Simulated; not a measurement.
# I4Pt2Cd2, PBE: a self-consistent calculation at fixed positions

Program: an electronic-structure code (development build), plane waves with its own PAW datasets. The cell is a known structure type with other elements put in, then strained and with its atoms displaced. It was generated, and needn't be a real material.

## Input

Lengths are in Å, energies in eV and positions fractional. Keys for the starting density, mixing and convergence are left out.

```yaml
crystal:
  lattice:
    - [-3.959422, 3.93114, 3.615696]
    - [3.981419, -3.935715, 3.644627]
    - [3.970301, 3.946594, -3.620676]
  atoms:
    - { symbol: I, position: [0.668394, 0.178034, 0.864809] }
    - { symbol: I, position: [0.180809, 0.317928, 0.511579] }
    - { symbol: I, position: [0.298799, 0.800697, 0.118647] }
    - { symbol: I, position: [0.81458, 0.66502, 0.507407] }
    - { symbol: Pt, position: [0.239938, 0.230171, 0.971625] }
    - { symbol: Pt, position: [0.744676, 0.758504, 0.998657] }
    - { symbol: Cd, position: [0.257389, 0.742923, 0.513222] }
    - { symbol: Cd, position: [0.786577, 0.259826, 0.522345] }
kpoints:
  mp_grid: { grid: [4, 4, 3], shift: [0.0, 0.0, 0.0] }
magnetization:
  spin_polarized: false
scf:
  occupations: { method: fermi_dirac }
  lower_state_search: "off"
hamiltonian:
  pseudopotentials: { kind: paw }
  xc: pbe
basis:
  ecutwfc: 420
```

## Result

- Free energy: -71602.1881 eV per cell, -8950.2735 eV per atom (its zero depends on the PAW datasets)
- Energy extrapolated to zero smearing: -71602.1306 eV per cell
- Valence electrons: 144
- k-points at the start of the run: 26
- Spin: not polarised

Electrons near each atom are the smooth valence density's integral over a sphere (radii in Å: I 1.40, Pt 1.40, Cd 1.40). The spheres may overlap, only waves up to 11 Å⁻¹ are summed, and the values aren't ionic charges.

| Atom | Electrons |
|---|---|
| I 1 | 15.08 |
| I 2 | 15.16 |
| I 3 | 15.03 |
| I 4 | 15.10 |
| Pt 5 | 16.60 |
| Pt 6 | 16.60 |
| Cd 7 | 18.80 |
| Cd 8 | 18.85 |

Long-wave Fourier components of the smooth valence density, as its integral over the cell times exp(-iG·r), in electrons:

| h k l | d, Å | Re | Im |
|---|---|---|---|
| 0 0 1 | 5.604 | -12.5 | 9.50 |
| 1 -1 0 | 5.589 | -14.5 | 3.16 |
| 0 1 0 | 5.378 | -1.56 | 0.16 |
| 1 0 -1 | 5.346 | -5.46 | -0.20 |
| 0 1 -1 | 5.342 | 2.29 | 1.35 |
| 1 0 0 | 5.335 | 3.92 | -1.40 |
| 1 -1 -1 | 3.976 | 25.0 | -2.70 |
| 1 -1 1 | 3.939 | 24.7 | -4.51 |
| 1 1 -1 | 3.630 | -8.82 | 7.01 |
| 0 1 1 | 3.198 | 35.9 | 2.52 |
| 1 -2 0 | 3.193 | -24.2 | 2.04 |
| 1 0 -2 | 3.186 | 26.2 | 1.78 |
| 1 0 1 | 3.179 | -29.0 | -1.53 |
| 2 -1 -1 | 3.178 | -28.6 | -1.71 |

This state isn't known to be the ground state.
